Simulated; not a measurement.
# VCl2, a composed functional +U: a self-consistent calculation at fixed positions

Program: an electronic-structure code (development build), plane waves with its own PAW datasets. The cell is a known structure type with other elements put in, at an estimated volume. It was generated, and needn't be a real material.

## Input

Lengths are in Å, energies in eV and positions fractional. Keys for the starting density, mixing and convergence are left out.

```yaml
crystal:
  lattice:
    - [3.54567591, 0.0, 0.0]
    - [-1.77283796, 3.07064916, 0.0]
    - [0.0, 0.0, 5.84971829]
  atoms:
    - { symbol: V, position: [0.0, 0.0, 0.0] }
    - { symbol: Cl, position: [0.33333, 0.66667, 0.25] }
    - { symbol: Cl, position: [0.66667, 0.33333, 0.75] }
kpoints:
  mp_grid: { grid: [6, 6, 3], shift: [0.0, 0.0, 0.0] }
magnetization:
  spin_polarized: false
scf:
  occupations: { method: fermi_dirac, width: 0.0236 }
  lower_state_search: "off"
hamiltonian:
  pseudopotentials: { kind: paw }
  xc: { exchange: r2scan, correlation: pbe }
  hubbard:
    projectors: all-electron-ortho-atomic
    sites: [{ species: V, l: d, u_eff: 1.03 }]
basis:
  ecutwfc: 500
```

## Result

- Free energy: -5086.3073 eV per cell, -1695.4358 eV per atom (its zero depends on the PAW datasets)
- Energy extrapolated to zero smearing: -5086.3017 eV per cell
- Valence electrons: 27
- k-points at the start of the run: 17
- Spin: not polarised

Electrons near each atom are the smooth valence density's integral over a sphere (radii in Å: V 1.40, Cl 1.28). The spheres may overlap, only waves up to 11 Å⁻¹ are summed, and the values aren't ionic charges.

| Atom | Electrons |
|---|---|
| V 1 | 11.86 |
| Cl 2 | 6.30 |
| Cl 3 | 6.30 |

Eigenvalues of the Hubbard occupation matrices (for one spin):

- V 1 3d: 0.11 0.14 0.14 0.72 0.72

Long-wave Fourier components of the smooth valence density, as its integral over the cell times exp(-iG·r), in electrons:

| h k l | d, Å | Re | Im |
|---|---|---|---|
| 0 0 1 | 5.850 | 11.2 | 0.00 |
| 0 1 0 | 3.071 | 4.77 | 0.00 |
| 1 0 0 | 3.071 | 4.77 | 0.00 |
| 1 -1 0 | 3.071 | 4.77 | 0.00 |
| 0 0 2 | 2.925 | 1.45 | 0.00 |
| 0 1 1 | 2.719 | 12.8 | 0.00 |
| 0 1 -1 | 2.719 | 2.51 | 0.00 |
| 1 0 1 | 2.719 | 2.51 | 0.00 |
| 1 0 -1 | 2.719 | 12.8 | 0.00 |
| 1 -1 1 | 2.719 | 12.8 | 0.00 |
| 1 -1 -1 | 2.719 | 2.51 | 0.00 |
| 1 -1 2 | 2.118 | 7.91 | 0.00 |
| 1 -1 -2 | 2.118 | 7.85 | 0.00 |
| 0 1 2 | 2.118 | 7.91 | 0.00 |

A later search on this cell and these settings reached a state 1.2 meV per atom lower, so the state above isn't the ground state.
